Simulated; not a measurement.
# O2AsC3SnH11, r2SCAN: a self-consistent calculation at fixed positions

Program: an electronic-structure code (development build), plane waves with its own PAW datasets. The system is an isolated atom, molecule or cluster in a periodic box.

## Input

Lengths are in Å, energies in eV and positions fractional. Keys for the starting density, mixing and convergence are left out.

```yaml
crystal:
  lattice:
    - [17.449251, 0.0, 0.0]
    - [0.0, 16.732926, 0.0]
    - [0.0, 0.0, 16.781066]
  atoms:
    - { symbol: O, position: [0.47494268, 0.521912586, 0.585838822] }
    - { symbol: As, position: [0.558416771, 0.470153219, 0.642314123] }
    - { symbol: O, position: [0.610887734, 0.563120718, 0.660213901] }
    - { symbol: C, position: [0.634650457, 0.60155616, 0.596646739] }
    - { symbol: Sn, position: [0.425259945, 0.426502995, 0.521537637] }
    - { symbol: C, position: [0.476507175, 0.421767254, 0.405645829] }
    - { symbol: C, position: [0.53200263, 0.497182356, 0.399281549] }
    - { symbol: H, position: [0.600016451, 0.449738434, 0.566056691] }
    - { symbol: H, position: [0.665696013, 0.65923636, 0.60678913] }
    - { symbol: H, position: [0.673225359, 0.557993115, 0.560337364] }
    - { symbol: H, position: [0.58783194, 0.613290325, 0.5539654] }
    - { symbol: H, position: [0.326774641, 0.446784536, 0.518443724] }
    - { symbol: H, position: [0.443622638, 0.34076364, 0.566698745] }
    - { symbol: H, position: [0.432774753, 0.427258493, 0.361144624] }
    - { symbol: H, position: [0.509091302, 0.368868591, 0.402200515] }
    - { symbol: H, position: [0.574887019, 0.491683504, 0.44201112] }
    - { symbol: H, position: [0.556059343, 0.495680996, 0.339786099] }
    - { symbol: H, position: [0.501514122, 0.550309273, 0.405743113] }
kpoints:
  mp_grid: { grid: [1, 1, 1], shift: [0.0, 0.0, 0.0] }
magnetization:
  spin_polarized: false
scf:
  occupations: { method: fermi_dirac, width: 0.0104 }
  lower_state_search: "off"
hamiltonian:
  pseudopotentials: { kind: paw }
  xc: r2scan
basis:
  ecutwfc: 500
```

## Result

- Free energy: -12968.2892 eV per cell, -720.4605 eV per atom (its zero depends on the PAW datasets)
- Energy extrapolated to zero smearing: -12968.2892 eV per cell
- Valence electrons: 64
- k-points at the start of the run: 1
- Spin: not polarised

Electrons near each atom are the smooth valence density's integral over a sphere (radii in Å: O 0.95, As 1.40, C 1.06, Sn 1.40, H 0.66). The spheres may overlap, only waves up to 11 Å⁻¹ are summed, and the values aren't ionic charges.

| Atom | Electrons |
|---|---|
| O 1 | 5.60 |
| As 2 | 14.53 |
| O 3 | 5.99 |
| C 4 | 4.97 |
| Sn 5 | 12.55 |
| C 6 | 4.44 |
| C 7 | 4.67 |
| H 8 | 0.74 |
| H 9 | 0.85 |
| H 10 | 0.82 |
| H 11 | 0.88 |
| H 12 | 0.64 |
| H 13 | 0.69 |
| H 14 | 0.90 |
| H 15 | 0.93 |
| H 16 | 0.95 |
| H 17 | 0.89 |
| H 18 | 0.94 |

Long-wave Fourier components of the smooth valence density, as its integral over the cell times exp(-iG·r), in electrons:

| h k l | d, Å | Re | Im |
|---|---|---|---|
| 1 0 0 | 17.449 | -55.5 | 7.18 |
| 0 0 1 | 16.781 | -49.8 | 18.4 |
| 0 1 0 | 16.733 | -57.8 | -5.73 |
| 1 0 1 | 12.095 | 34.8 | -17.5 |
| 1 0 -1 | 12.095 | 51.4 | 12.2 |
| 1 1 0 | 12.077 | 43.4 | -0.07 |
| 1 -1 0 | 12.077 | 57.2 | -13.0 |
| 0 1 1 | 11.849 | 41.8 | -11.2 |
| 0 1 -1 | 11.849 | 47.5 | 22.6 |
| 1 1 1 | 9.803 | -23.9 | 7.84 |
| 1 1 -1 | 9.803 | -42.2 | -15.2 |
| 1 -1 1 | 9.803 | -39.2 | 24.4 |
| 1 -1 -1 | 9.803 | -50.2 | -7.58 |
| 2 0 0 | 8.725 | 35.0 | -9.77 |

This state isn't known to be the ground state.
